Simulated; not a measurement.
# B2Pr, a composed functional: a self-consistent calculation at fixed positions

Program: an electronic-structure code (development build), plane waves with its own PAW datasets. The cell is a known structure type with other elements put in, then strained and with its atoms displaced. It was generated, and needn't be a real material.

## Input

Lengths are in Å, energies in eV and positions fractional. Keys for the starting density, mixing and convergence are left out.

```yaml
crystal:
  lattice:
    - [3.543149, 0.070681, 0.013547]
    - [-1.710363, 3.12353, 0.011912]
    - [0.014244, 0.022686, 3.687117]
  atoms:
    - { symbol: B, position: [0.242997, 0.722479, 0.560323] }
    - { symbol: B, position: [0.64768, 0.309321, 0.5133] }
    - { symbol: Pr, position: [0.953725, 0.960548, 0.065194] }
kpoints:
  mp_grid: { grid: [4, 3, 3], shift: [0, 0, 0] }
magnetization:
  spin_polarized: false
scf:
  occupations: { method: fermi_dirac }
hamiltonian:
  pseudopotentials: { kind: paw }
  xc: { preset: r2scan0, exx: 0.063 }
basis:
  ecutwfc: 500
```

## Result

The hybrid ran on the mesh above. Its free energy and density were then corrected to a 6×6×5 mesh, by adding the change that an r2SCAN run showed between the two meshes.

- Free energy: -7259.7387 eV per cell, -2419.9129 eV per atom (its zero depends on the PAW datasets)
- Valence electrons: 19
- k-points at the start of the run: 19
- Spin: not polarised

Electrons near each atom are the smooth valence density's integral over a sphere (radii in Å: B 1.15, Pr 1.40). The spheres may overlap, only waves up to 11 Å⁻¹ are summed, and the values aren't ionic charges.

| Atom | Electrons |
|---|---|
| B 1 | 2.82 |
| B 2 | 2.74 |
| Pr 3 | 10.59 |

Long-wave Fourier components of the smooth valence density, as its integral over the cell times exp(-iG·r), in electrons:

| h k l | d, Å | Re | Im |
|---|---|---|---|
| 0 0 1 | 3.687 | 3.14 | -2.09 |
| 0 1 0 | 3.157 | 4.94 | 1.59 |
| 1 0 0 | 3.142 | 4.82 | 1.37 |
| 1 -1 0 | 3.038 | 3.42 | -0.86 |
| 0 1 1 | 2.412 | 3.81 | -0.67 |
| 1 0 1 | 2.406 | 4.43 | -0.31 |
| 0 1 -1 | 2.384 | 3.58 | 2.25 |
| 1 0 -1 | 2.377 | 2.90 | 2.44 |
| 1 -1 1 | 2.345 | 4.43 | -0.97 |
| 1 -1 -1 | 2.344 | 4.32 | 2.48 |
| 0 0 2 | 1.843 | 1.52 | -1.38 |
| 1 1 0 | 1.841 | 1.98 | 0.99 |
| 1 -2 0 | 1.779 | 1.63 | -0.13 |
| 2 -1 0 | 1.770 | 1.53 | 0.66 |

This state isn't known to be the ground state.
